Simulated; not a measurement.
# RbZn4P3N3Ca3B, a composed functional: a self-consistent calculation at fixed positions

Program: an electronic-structure code (development build), plane waves with its own PAW datasets. The cell is a stack of two films. It was generated, and needn't be a real material.

## Input

Lengths are in Å, energies in eV and positions fractional. Keys for the starting density, mixing and convergence are left out.

```yaml
crystal:
  lattice:
    - [3.95707, -0.013567, 0.049046]
    - [-0.034004, 9.683786, -0.31482]
    - [0.103976, -0.266286, 8.07253]
  atoms:
    - { symbol: Rb, position: [0.49291, 0.639725, 0.441745] }
    - { symbol: Zn, position: [0.56645, 0.019266, 0.537084] }
    - { symbol: Zn, position: [0.062711, 0.926445, 0.225875] }
    - { symbol: Zn, position: [0.590438, 0.261121, 0.340313] }
    - { symbol: Zn, position: [0.096336, 0.196628, 0.095269] }
    - { symbol: P, position: [0.09487, 0.751019, 0.044864] }
    - { symbol: P, position: [0.057868, 0.385854, 0.28809] }
    - { symbol: P, position: [0.514304, 0.057566, 0.153762] }
    - { symbol: "N", position: [0.198611, 0.765935, 0.698504] }
    - { symbol: "N", position: [0.215226, 0.083861, 0.684276] }
    - { symbol: Ca, position: [0.637541, 0.71972, 0.857087] }
    - { symbol: Ca, position: [0.68331, 0.163675, 0.861395] }
    - { symbol: "N", position: [0.704572, 0.423818, 0.862394] }
    - { symbol: Ca, position: [0.174258, 0.446554, 0.698305] }
    - { symbol: B, position: [0.185431, 0.935537, 0.669064] }
kpoints:
  mp_grid: { grid: [5, 2, 3], shift: [0.5, 0.5, 0.0] }
magnetization:
  spin_polarized: false
scf:
  occupations: { method: fermi_dirac }
  lower_state_search: "off"
hamiltonian:
  pseudopotentials: { kind: paw }
  xc: { exchange: r2scan, correlation: pbesol }
basis:
  ecutwfc: 500
```

## Result

- Free energy: -25680.3069 eV per cell, -1712.0205 eV per atom (its zero depends on the PAW datasets)
- Energy extrapolated to zero smearing: -25680.1983 eV per cell
- Valence electrons: 120
- k-points at the start of the run: 15
- Spin: not polarised

Electrons near each atom are the smooth valence density's integral over a sphere (radii in Å: Rb 1.40, Zn 1.40, P 1.39, N 1.02, Ca 1.40, B 1.15). The spheres may overlap, only waves up to 11 Å⁻¹ are summed, and the values aren't ionic charges.

| Atom | Electrons |
|---|---|
| Rb 1 | 7.53 |
| Zn 2 | 11.47 |
| Zn 3 | 11.45 |
| Zn 4 | 11.39 |
| Zn 5 | 11.50 |
| P 6 | 4.57 |
| P 7 | 4.54 |
| P 8 | 4.78 |
| N 9 | 4.75 |
| N 10 | 5.03 |
| Ca 11 | 8.75 |
| Ca 12 | 8.57 |
| N 13 | 4.55 |
| Ca 14 | 8.49 |
| B 15 | 3.33 |

Long-wave Fourier components of the smooth valence density, as its integral over the cell times exp(-iG·r), in electrons:

| h k l | d, Å | Re | Im |
|---|---|---|---|
| 0 1 0 | 9.668 | 17.3 | -12.9 |
| 0 0 1 | 8.058 | -0.52 | 0.83 |
| 0 1 -1 | 6.399 | 10.4 | 6.47 |
| 0 1 1 | 6.000 | -10.1 | -12.5 |
| 0 2 0 | 4.834 | -6.58 | -6.60 |
| 0 2 -1 | 4.270 | -23.4 | -9.41 |
| 0 2 1 | 4.031 | -9.80 | 3.13 |
| 0 0 2 | 4.029 | -13.9 | -0.04 |
| 1 0 0 | 3.956 | -5.80 | -2.82 |
| 0 1 -2 | 3.808 | 0.85 | 20.2 |
| 1 -1 0 | 3.669 | -5.07 | -3.18 |
| 1 1 0 | 3.654 | 6.18 | 0.04 |
| 0 1 2 | 3.635 | 3.01 | -15.0 |
| 1 0 1 | 3.587 | 15.7 | -5.27 |

This state isn't known to be the ground state.
